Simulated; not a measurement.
# Tl4Fe4Sb4, a composed functional: a self-consistent calculation at fixed positions

Program: an electronic-structure code (development build), plane waves with its own PAW datasets. The cell is disordered. It was generated, and needn't be a real material.

## Input

Lengths are in Å, energies in eV and positions fractional. Keys for the starting density, mixing and convergence are left out.

```yaml
crystal:
  lattice:
    - [6.361626, 0.1014, -0.277215]
    - [-0.197592, 5.351849, 0.382759]
    - [0.314944, -1.905618, 6.934949]
  atoms:
    - { symbol: Tl, position: [0.629484, 0.961869, 0.906734] }
    - { symbol: Tl, position: [0.684697, 0.524553, 0.614587] }
    - { symbol: Tl, position: [0.090847, 0.079288, 0.555145] }
    - { symbol: Tl, position: [0.072688, 0.207457, 0.955664] }
    - { symbol: Fe, position: [0.968889, 0.486597, 0.303901] }
    - { symbol: Fe, position: [0.419239, 0.512618, 0.924295] }
    - { symbol: Fe, position: [0.257204, 0.565998, 0.580114] }
    - { symbol: Fe, position: [0.561164, 0.371592, 0.237402] }
    - { symbol: Sb, position: [0.810958, 0.933393, 0.253161] }
    - { symbol: Sb, position: [0.313285, 0.942898, 0.17459] }
    - { symbol: Sb, position: [0.000519, 0.686772, 0.883947] }
    - { symbol: Sb, position: [0.525215, 0.023866, 0.543084] }
kpoints:
  mp_grid: { grid: [3, 4, 3], shift: [0.0, 0.5, 0.5] }
magnetization:
  spin_polarized: false
scf:
  occupations: { method: methfessel_paxton, width: 0.037 }
  lower_state_search: "off"
hamiltonian:
  pseudopotentials: { kind: paw }
  xc: { exchange: slater, correlation: vwn5 }
basis:
  ecutwfc: 420
```

## Result

- Free energy: -87603.2722 eV per cell, -7300.2727 eV per atom (its zero depends on the PAW datasets)
- Energy extrapolated to zero smearing: -87603.2713 eV per cell
- Valence electrons: 176
- k-points at the start of the run: 18
- Spin: not polarised

Electrons near each atom are the smooth valence density's integral over a sphere (radii in Å: Tl 1.40, Fe 1.40, Sb 1.40). The spheres may overlap, only waves up to 11 Å⁻¹ are summed, and the values aren't ionic charges.

| Atom | Electrons |
|---|---|
| Tl 1 | 11.61 |
| Tl 2 | 11.54 |
| Tl 3 | 11.49 |
| Tl 4 | 11.59 |
| Fe 5 | 15.35 |
| Fe 6 | 15.45 |
| Fe 7 | 15.40 |
| Fe 8 | 15.36 |
| Sb 9 | 13.27 |
| Sb 10 | 13.24 |
| Sb 11 | 13.31 |
| Sb 12 | 13.29 |

Long-wave Fourier components of the smooth valence density, as its integral over the cell times exp(-iG·r), in electrons:

| h k l | d, Å | Re | Im |
|---|---|---|---|
| 0 0 1 | 7.058 | 0.49 | -6.91 |
| 1 0 0 | 6.367 | -5.53 | -4.09 |
| 0 1 0 | 5.263 | -9.50 | 3.32 |
| 1 0 -1 | 4.745 | -11.3 | 1.21 |
| 1 0 1 | 4.710 | 11.4 | -3.85 |
| 0 1 -1 | 4.684 | 13.1 | 11.1 |
| 1 -1 0 | 4.107 | -1.58 | 1.87 |
| 1 1 0 | 4.007 | -0.74 | 11.9 |
| 0 1 1 | 3.869 | -8.02 | -3.80 |
| 1 -1 1 | 3.804 | -4.03 | 11.2 |
| 1 1 -1 | 3.742 | 8.45 | 2.51 |
| 0 0 2 | 3.529 | 2.99 | 1.03 |
| 1 -1 -1 | 3.340 | 27.4 | -5.75 |
| 1 1 1 | 3.274 | -0.28 | 5.70 |

This state isn't known to be the ground state.
